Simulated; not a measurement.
# F6NaYCs2, a composed functional: a self-consistent calculation at fixed positions

Program: an electronic-structure code (development build), plane waves with its own PAW datasets. The cell is a known structure type with other elements put in, at an estimated volume. It was generated, and needn't be a real material.

## Input

Lengths are in Å, energies in eV and positions fractional. Keys for the starting density, mixing and convergence are left out.

```yaml
crystal:
  lattice:
    - [0.0, 4.63055, 4.63055]
    - [4.63055, 0.0, 4.63055]
    - [4.63055, 4.63055, 0.0]
  atoms:
    - { symbol: F, position: [0.775, 0.225, 0.225] }
    - { symbol: F, position: [0.225, 0.775, 0.225] }
    - { symbol: F, position: [0.225, 0.775, 0.775] }
    - { symbol: F, position: [0.775, 0.225, 0.775] }
    - { symbol: F, position: [0.225, 0.225, 0.775] }
    - { symbol: F, position: [0.775, 0.775, 0.225] }
    - { symbol: Na, position: [0.5, 0.5, 0.5] }
    - { symbol: "Y", position: [0.0, 0.0, 0.0] }
    - { symbol: Cs, position: [0.25, 0.25, 0.25] }
    - { symbol: Cs, position: [0.75, 0.75, 0.75] }
kpoints:
  mp_grid: { grid: [2, 2, 2], shift: [0, 0, 0] }
magnetization:
  spin_polarized: false
scf:
  occupations: { method: fermi_dirac }
hamiltonian:
  pseudopotentials: { kind: paw }
  xc:
    exchange: pbe
    correlation: pbe
    exx: [{ coeff: 0.394, omega: 0.965 }, { coeff: 0.079 }]
basis:
  ecutwfc: 420
```

## Result

The hybrid ran on the mesh above. Its free energy and density were then corrected to a 4×4×4 mesh, by adding the change that a PBE run showed between the two meshes.

- Free energy: -21556.2386 eV per cell, -2155.6239 eV per atom (its zero depends on the PAW datasets)
- Valence electrons: 80
- k-points at the start of the run: 3
- Spin: not polarised

Electrons near each atom are the smooth valence density's integral over a sphere (radii in Å: F 0.96, Na 1.40, Y 1.40, Cs 1.40). The spheres may overlap, only waves up to 11 Å⁻¹ are summed, and the values aren't ionic charges.

| Atom | Electrons |
|---|---|
| F 1 | 6.77 |
| F 2 | 6.77 |
| F 3 | 6.77 |
| F 4 | 6.77 |
| F 5 | 6.77 |
| F 6 | 6.77 |
| Na 7 | 8.15 |
| Y 8 | 9.42 |
| Cs 9 | 6.69 |
| Cs 10 | 6.69 |

Long-wave Fourier components of the smooth valence density, as its integral over the cell times exp(-iG·r), in electrons:

| h k l | d, Å | Re | Im |
|---|---|---|---|
| 0 0 1 | 5.347 | 6.56 | 0.00 |
| 0 1 0 | 5.347 | 6.56 | 0.00 |
| 1 0 0 | 5.347 | 6.56 | 0.00 |
| 1 1 1 | 5.347 | 6.56 | 0.00 |
| 0 1 1 | 4.631 | 17.9 | 0.00 |
| 1 0 1 | 4.631 | 17.9 | 0.00 |
| 1 1 0 | 4.631 | 17.9 | 0.00 |
| 0 1 -1 | 3.274 | 9.18 | 0.00 |
| 1 0 -1 | 3.274 | 9.18 | 0.00 |
| 1 1 2 | 3.274 | 9.18 | 0.00 |
| 1 2 1 | 3.274 | 9.18 | 0.00 |
| 1 -1 0 | 3.274 | 9.18 | 0.00 |
| 2 1 1 | 3.274 | 9.18 | 0.00 |
| 0 1 2 | 2.792 | -3.10 | 0.00 |

This state isn't known to be the ground state.
